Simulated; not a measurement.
# BaTiAg3, r2SCAN with spin-orbit coupling: a self-consistent calculation at fixed positions

Program: an electronic-structure code (development build), plane waves with its own PAW datasets. The cell is a known structure type with other elements put in, at an estimated volume. It was generated, and needn't be a real material.

## Input

Lengths are in Å, energies in eV and positions fractional. Keys for the starting density, mixing and convergence are left out.

```yaml
crystal:
  lattice:
    - [4.589342, 0.0, 0.0]
    - [0.0, 4.589342, 0.0]
    - [0.0, 0.0, 4.589342]
  atoms:
    - { symbol: Ba, position: [0.5, 0.5, 0.5] }
    - { symbol: Ti, position: [0.0, 0.0, 0.0] }
    - { symbol: Ag, position: [0.5, 0.0, 0.0] }
    - { symbol: Ag, position: [0.0, 0.5, 0.0] }
    - { symbol: Ag, position: [0.0, 0.0, 0.5] }
kpoints:
  mp_grid: { grid: [4, 4, 4], shift: [0.5, 0.5, 0.5] }
magnetization:
  noncollinear: true
  spin_orbit: true
scf:
  occupations: { method: fermi_dirac, width: 0.0228 }
hamiltonian:
  pseudopotentials: { kind: paw_fr }
  xc: r2scan
basis:
  ecutwfc: 500
```

## Result

- Free energy: -31238.1961 eV per cell, -6247.6392 eV per atom (its zero depends on the PAW datasets)
- Energy extrapolated to zero smearing: -31238.1879 eV per cell
- Valence electrons: 79
- k-points at the start of the run: 4
- Spin: spinor wavefunctions, with every site's spin moment under 0.01 μB

Electrons near each atom are the smooth valence density's integral over a sphere (radii in Å: Ba 1.40, Ti 1.40, Ag 1.40). The spheres may overlap, only waves up to 11 Å⁻¹ are summed, and the values aren't ionic charges.

| Atom | Electrons |
|---|---|
| Ba 1 | 7.48 |
| Ti 2 | 12.01 |
| Ag 3 | 18.47 |
| Ag 4 | 18.47 |
| Ag 5 | 18.47 |

Long-wave Fourier components of the smooth valence density, as its integral over the cell times exp(-iG·r), in electrons:

| h k l | d, Å | Re | Im |
|---|---|---|---|
| 0 0 1 | 4.589 | 19.1 | 0.00 |
| 0 1 0 | 4.589 | 19.1 | 0.00 |
| 1 0 0 | 4.589 | 19.1 | 0.00 |
| 0 1 1 | 3.245 | -1.67 | 0.00 |
| 0 1 -1 | 3.245 | -1.67 | 0.00 |
| 1 0 1 | 3.245 | -1.67 | 0.00 |
| 1 0 -1 | 3.245 | -1.67 | 0.00 |
| 1 1 0 | 3.245 | -1.67 | 0.00 |
| 1 -1 0 | 3.245 | -1.67 | 0.00 |
| 1 1 1 | 2.650 | -30.2 | 0.00 |
| 1 1 -1 | 2.650 | -30.2 | 0.00 |
| 1 -1 1 | 2.650 | -30.2 | 0.00 |
| 1 -1 -1 | 2.650 | -30.2 | 0.00 |
| 0 0 2 | 2.295 | 37.0 | 0.00 |

A later search on this cell and these settings reached a state 7.3 meV per atom lower, so the state above isn't the ground state.
